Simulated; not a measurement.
# Zn2AgCu, PBE with spin-orbit coupling: a self-consistent calculation at fixed positions

Program: an electronic-structure code (development build), plane waves with its own PAW datasets. The cell is a known structure type with other elements put in, then strained and with its atoms displaced. It was generated, and needn't be a real material.

## Input

Lengths are in Å, energies in eV and positions fractional. Keys for the starting density, mixing and convergence are left out.

```yaml
crystal:
  lattice:
    - [-0.000346, 3.027882, 3.026829]
    - [3.026184, -0.000413, 3.026896]
    - [3.02577, 3.027534, 2.0e-06]
  atoms:
    - { symbol: Zn, position: [0.237349, 0.256181, 0.248424] }
    - { symbol: Zn, position: [0.749623, 0.74802, 0.773881] }
    - { symbol: Ag, position: [0.997592, 0.998453, 0.008368] }
    - { symbol: Cu, position: [0.501427, 0.485795, 0.509742], spin: 1, spin_axis: [0.7069, 0.70731, 0.0] }
kpoints:
  mp_grid: { grid: [5, 5, 5], shift: [0.0, 0.0, 0.0] }
magnetization:
  noncollinear: true
  spin_orbit: true
scf:
  occupations: { method: fermi_dirac }
hamiltonian:
  pseudopotentials: { kind: paw_fr }
  xc: pbe
basis:
  ecutwfc: 420
```

## Result

- Free energy: -20856.6804 eV per cell, -5214.1701 eV per atom (its zero depends on the PAW datasets)
- Energy extrapolated to zero smearing: -20856.6564 eV per cell
- Valence electrons: 62
- k-points at the start of the run: 125
- Spin: spinor wavefunctions, with every site's spin moment under 0.01 μB

Electrons near each atom are the smooth valence density's integral over a sphere (radii in Å: Zn 1.40, Ag 1.40, Cu 1.40). The spheres may overlap, only waves up to 11 Å⁻¹ are summed, and the values aren't ionic charges.

| Atom | Electrons |
|---|---|
| Zn 1 | 11.47 |
| Zn 2 | 11.47 |
| Ag 3 | 18.37 |
| Cu 4 | 18.64 |

Long-wave Fourier components of the smooth valence density, as its integral over the cell times exp(-iG·r), in electrons:

| h k l | d, Å | Re | Im |
|---|---|---|---|
| 0 1 0 | 3.496 | -2.00 | -1.25 |
| 1 0 0 | 3.495 | -0.88 | 0.38 |
| 1 1 1 | 3.495 | -3.29 | -0.61 |
| 0 0 1 | 3.495 | -0.12 | 0.12 |
| 1 0 1 | 3.028 | 10.5 | -1.01 |
| 1 1 0 | 3.027 | 10.3 | 1.02 |
| 0 1 1 | 3.026 | 10.4 | 1.28 |
| 0 1 -1 | 2.141 | 34.2 | 3.11 |
| 1 -1 0 | 2.141 | 34.3 | -0.40 |
| 2 1 1 | 2.141 | 34.3 | -0.01 |
| 1 1 2 | 2.140 | 34.1 | -2.71 |
| 1 2 1 | 2.140 | 34.3 | 0.39 |
| 1 0 -1 | 2.140 | 34.3 | 2.72 |
| 1 -1 1 | 1.826 | -1.43 | 1.30 |

This state isn't known to be the ground state.
